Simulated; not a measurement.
# Ag2Y2, r2SCAN: a self-consistent calculation at fixed positions

Program: an electronic-structure code (development build), plane waves with its own PAW datasets. The cell is strained, with displaced atoms. It was generated, and needn't be a real material.

## Input

Lengths are in Å, energies in eV and positions fractional. Keys for the starting density, mixing and convergence are left out.

```yaml
crystal:
  lattice:
    - [7.381211, -0.003509, 0.018675]
    - [-0.001754, 3.692674, 0.010156]
    - [0.009337, 0.010156, 3.685108]
  atoms:
    - { symbol: Ag, position: [0.990212, 0.992097, 0.992818] }
    - { symbol: Ag, position: [0.50618, 0.006252, 0.003817] }
    - { symbol: "Y", position: [0.245692, 0.504761, 0.483107] }
    - { symbol: "Y", position: [0.734161, 0.493107, 0.540063] }
kpoints:
  mp_grid: { grid: [3, 5, 5], shift: [0.5, 0.5, 0.0] }
magnetization:
  spin_polarized: false
scf:
  occupations: { method: fermi_dirac }
  lower_state_search: "off"
hamiltonian:
  pseudopotentials: { kind: paw }
  xc: r2scan
basis:
  ecutwfc: 500
```

## Result

- Free energy: -22928.5948 eV per cell, -5732.1487 eV per atom (its zero depends on the PAW datasets)
- Energy extrapolated to zero smearing: -22928.5486 eV per cell
- Valence electrons: 60
- k-points at the start of the run: 38
- Spin: not polarised

Electrons near each atom are the smooth valence density's integral over a sphere (radii in Å: Ag 1.40, Y 1.40). The spheres may overlap, only waves up to 11 Å⁻¹ are summed, and the values aren't ionic charges.

| Atom | Electrons |
|---|---|
| Ag 1 | 18.10 |
| Ag 2 | 18.14 |
| Y 3 | 8.72 |
| Y 4 | 8.76 |

Long-wave Fourier components of the smooth valence density, as the integral over the cell of the density times exp(-iG·r), in electrons:

| h k l | d, Å | Re | Im |
|---|---|---|---|
| 1 0 0 | 7.381 | -0.70 | 1.74 |
| 0 1 0 | 3.693 | 16.1 | 0.06 |
| 2 0 0 | 3.691 | 16.1 | -0.97 |
| 0 0 1 | 3.685 | 16.3 | 1.23 |
| 1 -1 0 | 3.304 | 0.01 | 0.14 |
| 1 0 1 | 3.304 | -1.67 | 2.29 |
| 1 1 0 | 3.301 | 0.80 | 2.61 |
| 1 0 -1 | 3.290 | 2.41 | 0.74 |
| 0 1 1 | 2.616 | 31.1 | -0.21 |
| 2 0 1 | 2.614 | 30.9 | 1.21 |
| 2 -1 0 | 2.612 | 31.1 | 1.43 |
| 2 1 0 | 2.609 | 30.8 | 1.76 |
| 0 1 -1 | 2.601 | 30.8 | 0.55 |
| 2 0 -1 | 2.601 | 30.6 | 1.93 |

This state isn't known to be the ground state.
